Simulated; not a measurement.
# Na3SO4F, a composed functional: a self-consistent calculation at fixed positions

Program: an electronic-structure code (development build), plane waves with its own PAW datasets. The cell is a known structure type with other elements put in, at an estimated volume, with no exact symmetry. It was generated, and needn't be a real material.

## Input

Lengths are in Å, energies in eV and positions fractional. Keys for the starting density, mixing and convergence are left out.

```yaml
crystal:
  lattice:
    - [5.00016371, 0.12708276, -0.04092299]
    - [-0.03004237, 4.85908514, 0.11112432]
    - [-0.20206351, -0.05192277, 4.70019164]
  atoms:
    - { symbol: Na, position: [0.533677, 0.498265, 0.992966] }
    - { symbol: Na, position: [0.997771, 0.50552, 0.476183] }
    - { symbol: Na, position: [0.474117, 0.017193, 0.498078] }
    - { symbol: S, position: [0.493434, 0.500619, 0.527694] }
    - { symbol: O, position: [0.325291, 0.328085, 0.313359] }
    - { symbol: O, position: [0.666576, 0.667235, 0.332505] }
    - { symbol: O, position: [0.330102, 0.699871, 0.663934] }
    - { symbol: O, position: [0.656401, 0.323723, 0.668114] }
    - { symbol: F, position: [0.987702, 0.00779, 0.998615] }
kpoints:
  mp_grid: { grid: [4, 4, 4], shift: [0.5, 0.0, 0.0] }
magnetization:
  spin_polarized: false
scf:
  occupations: { method: fermi_dirac }
  lower_state_search: "off"
hamiltonian:
  pseudopotentials: { kind: paw }
  xc:
    exchange: { pbe: { weight: 1.0, kappa: 1.075, mu: 0.1636 } }
    correlation: pbe
basis:
  ecutwfc: 420
```

## Result

- Free energy: -8386.3752 eV per cell, -931.8195 eV per atom (its zero depends on the PAW datasets)
- Energy extrapolated to zero smearing: -8386.3752 eV per cell
- Valence electrons: 64
- k-points at the start of the run: 32
- Spin: not polarised

Electrons near each atom are the smooth valence density's integral over a sphere (radii in Å: Na 1.40, S 1.32, O 0.95, F 0.96). The spheres may overlap, only waves up to 11 Å⁻¹ are summed, and the values aren't ionic charges.

| Atom | Electrons |
|---|---|
| Na 1 | 9.66 |
| Na 2 | 9.15 |
| Na 3 | 9.71 |
| S 4 | 11.13 |
| O 5 | 5.97 |
| O 6 | 6.01 |
| O 7 | 6.08 |
| O 8 | 6.29 |
| F 9 | 6.63 |

Long-wave Fourier components of the smooth valence density, as its integral over the cell times exp(-iG·r), in electrons:

| h k l | d, Å | Re | Im |
|---|---|---|---|
| 1 0 0 | 4.994 | -15.8 | 0.45 |
| 0 1 0 | 4.859 | -14.5 | -0.69 |
| 0 0 1 | 4.698 | -15.0 | -0.69 |
| 1 1 0 | 3.518 | 6.19 | -1.87 |
| 1 0 -1 | 3.514 | 6.96 | 4.77 |
| 1 -1 0 | 3.449 | 6.01 | -3.43 |
| 0 1 1 | 3.400 | 5.22 | 0.77 |
| 0 1 -1 | 3.356 | 5.99 | -1.82 |
| 1 0 1 | 3.337 | 6.12 | 1.01 |
| 1 1 -1 | 2.853 | 20.2 | -13.9 |
| 1 -1 -1 | 2.842 | 20.5 | 12.0 |
| 1 1 1 | 2.780 | 20.6 | 12.9 |
| 1 -1 1 | 2.723 | 21.4 | -8.82 |
| 2 0 0 | 2.497 | 16.2 | -0.09 |

This state isn't known to be the ground state.
